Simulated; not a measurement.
# S4PtZn2Na5, a composed functional: a self-consistent calculation at fixed positions

Program: an electronic-structure code (development build), plane waves with its own PAW datasets. The cell is a crystal's, with a point defect. It was generated, and needn't be a real material.

## Input

Lengths are in Å, energies in eV and positions fractional. Keys for the starting density, mixing and convergence are left out.

```yaml
crystal:
  lattice:
    - [0.035498, 0.011337, 6.450406]
    - [4.540285, -4.742105, 3.242968]
    - [4.475929, 4.713246, -3.190766]
  atoms:
    - { symbol: S, position: [0.01636, 0.318741, 0.320922] }
    - { symbol: S, position: [0.314763, 0.692657, 0.308281] }
    - { symbol: Pt, position: [0.983878, 0.692012, 0.665058] }
    - { symbol: S, position: [0.681243, 0.308528, 0.696814] }
    - { symbol: Zn, position: [0.713798, 0.500737, 0.480524] }
    - { symbol: Zn, position: [0.246388, 0.498432, 0.517159] }
    - { symbol: S, position: [0.524001, 0.004537, 0.995461] }
    - { symbol: Na, position: [0.970992, 0.992953, 0.979335] }
    - { symbol: Na, position: [0.542014, 0.985176, 0.402783] }
    - { symbol: Na, position: [0.513511, 0.566257, 0.975379] }
    - { symbol: Na, position: [0.113335, 0.016008, 0.606678] }
    - { symbol: Na, position: [0.081869, 0.442416, 0.991029] }
kpoints:
  mp_grid: { grid: [4, 3, 3], shift: [0.0, 0.5, 0.5] }
magnetization:
  spin_polarized: false
scf:
  occupations: { method: cold, width: 0.0538 }
  lower_state_search: "off"
hamiltonian:
  pseudopotentials: { kind: paw }
  xc: { exchange: { pbe: 0.32, rpw86: 0.68 }, correlation: pbesol }
basis:
  ecutwfc: 420
```

## Result

- Free energy: -30418.0196 eV per cell, -2534.8350 eV per atom (its zero depends on the PAW datasets)
- Energy extrapolated to zero smearing: -30418.0209 eV per cell
- Valence electrons: 111
- k-points at the start of the run: 19
- Spin: not polarised

Electrons near each atom are the smooth valence density's integral over a sphere (radii in Å: S 1.32, Pt 1.40, Zn 1.40, Na 1.40). The spheres may overlap, only waves up to 11 Å⁻¹ are summed, and the values aren't ionic charges.

| Atom | Electrons |
|---|---|
| S 1 | 5.33 |
| S 2 | 5.35 |
| Pt 3 | 17.13 |
| S 4 | 5.35 |
| Zn 5 | 11.48 |
| Zn 6 | 11.79 |
| S 7 | 5.10 |
| Na 8 | 8.29 |
| Na 9 | 8.27 |
| Na 10 | 8.27 |
| Na 11 | 8.24 |
| Na 12 | 8.23 |

Long-wave Fourier components of the smooth valence density, as its integral over the cell times exp(-iG·r), in electrons:

| h k l | d, Å | Re | Im |
|---|---|---|---|
| 0 1 0 | 6.549 | -18.8 | 11.0 |
| 0 0 1 | 6.508 | -19.1 | 12.5 |
| 1 0 0 | 5.339 | 14.3 | -3.41 |
| 1 1 -1 | 5.322 | 17.1 | -7.33 |
| 1 1 0 | 5.274 | 1.89 | 5.61 |
| 1 0 -1 | 5.218 | 0.44 | -15.9 |
| 0 1 -1 | 4.733 | 17.4 | -1.99 |
| 0 1 1 | 4.508 | 3.14 | -7.39 |
| 1 2 -1 | 3.524 | -5.34 | 15.1 |
| 1 0 1 | 3.521 | -2.19 | 16.0 |
| 1 -1 0 | 3.517 | -2.35 | -1.15 |
| 1 1 -2 | 3.494 | -9.40 | 0.20 |
| 1 2 0 | 3.462 | -10.4 | -2.00 |
| 1 1 1 | 3.454 | -6.17 | 3.15 |

This state isn't known to be the ground state.
